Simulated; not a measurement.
# ReAs, a composed functional: a self-consistent calculation at fixed positions

Program: an electronic-structure code (development build), plane waves with its own PAW datasets. The system is an isolated atom, molecule or cluster in a periodic box.

## Input

Lengths are in Å, energies in eV and positions fractional. Keys for the starting density, mixing and convergence are left out.

```yaml
crystal:
  lattice:
    - [10.672548, 0.0, 0.0]
    - [0.0, 10.019024, 0.0]
    - [0.0, 0.0, 10.702353]
  atoms:
    - { symbol: Re, position: [0.250506, 0.139045, 0.190736] }
    - { symbol: As, position: [0.138424, 0.201263, 0.003239] }
kpoints:
  mp_grid: { grid: [1, 1, 1], shift: [0.0, 0.0, 0.0] }
magnetization:
  spin_polarized: false
scf:
  occupations: { method: gaussian, width: 0.0139 }
  lower_state_search: "off"
hamiltonian:
  pseudopotentials: { kind: paw }
  xc: { exchange: { slater: 0.38, b88: 0.62 }, correlation: pbe }
basis:
  ecutwfc: 420
```

## Result

- Free energy: -15566.4504 eV per cell, -7783.2252 eV per atom (its zero depends on the PAW datasets)
- Energy extrapolated to zero smearing: -15566.4425 eV per cell
- Valence electrons: 30
- k-points at the start of the run: 1
- Spin: not polarised

Electrons near each atom are the smooth valence density's integral over a sphere (radii in Å: Re 1.40, As 1.40). The spheres may overlap, only waves up to 11 Å⁻¹ are summed, and the values aren't ionic charges.

| Atom | Electrons |
|---|---|
| Re 1 | 13.13 |
| As 2 | 13.75 |

Long-wave Fourier components of the smooth valence density, as its integral over the cell times exp(-iG·r), in electrons:

| h k l | d, Å | Re | Im |
|---|---|---|---|
| 0 0 1 | 10.702 | 19.7 | -13.5 |
| 1 0 0 | 10.672 | 9.30 | -25.2 |
| 0 1 0 | 10.019 | 13.3 | -24.5 |
| 1 0 1 | 7.557 | -3.88 | -15.9 |
| 1 0 -1 | 7.557 | 21.6 | -15.4 |
| 0 1 1 | 7.314 | -2.44 | -24.9 |
| 0 1 -1 | 7.314 | 17.2 | -8.95 |
| 1 1 0 | 7.305 | -17.5 | -20.2 |
| 1 -1 0 | 7.305 | 23.0 | -3.21 |
| 1 1 1 | 6.033 | -18.5 | -5.10 |
| 1 1 -1 | 6.033 | -2.96 | -23.4 |
| 1 -1 1 | 6.033 | 8.54 | -7.39 |
| 1 -1 -1 | 6.033 | 23.2 | 11.4 |
| 0 0 2 | 5.351 | 4.09 | -9.06 |

This state isn't known to be the ground state.
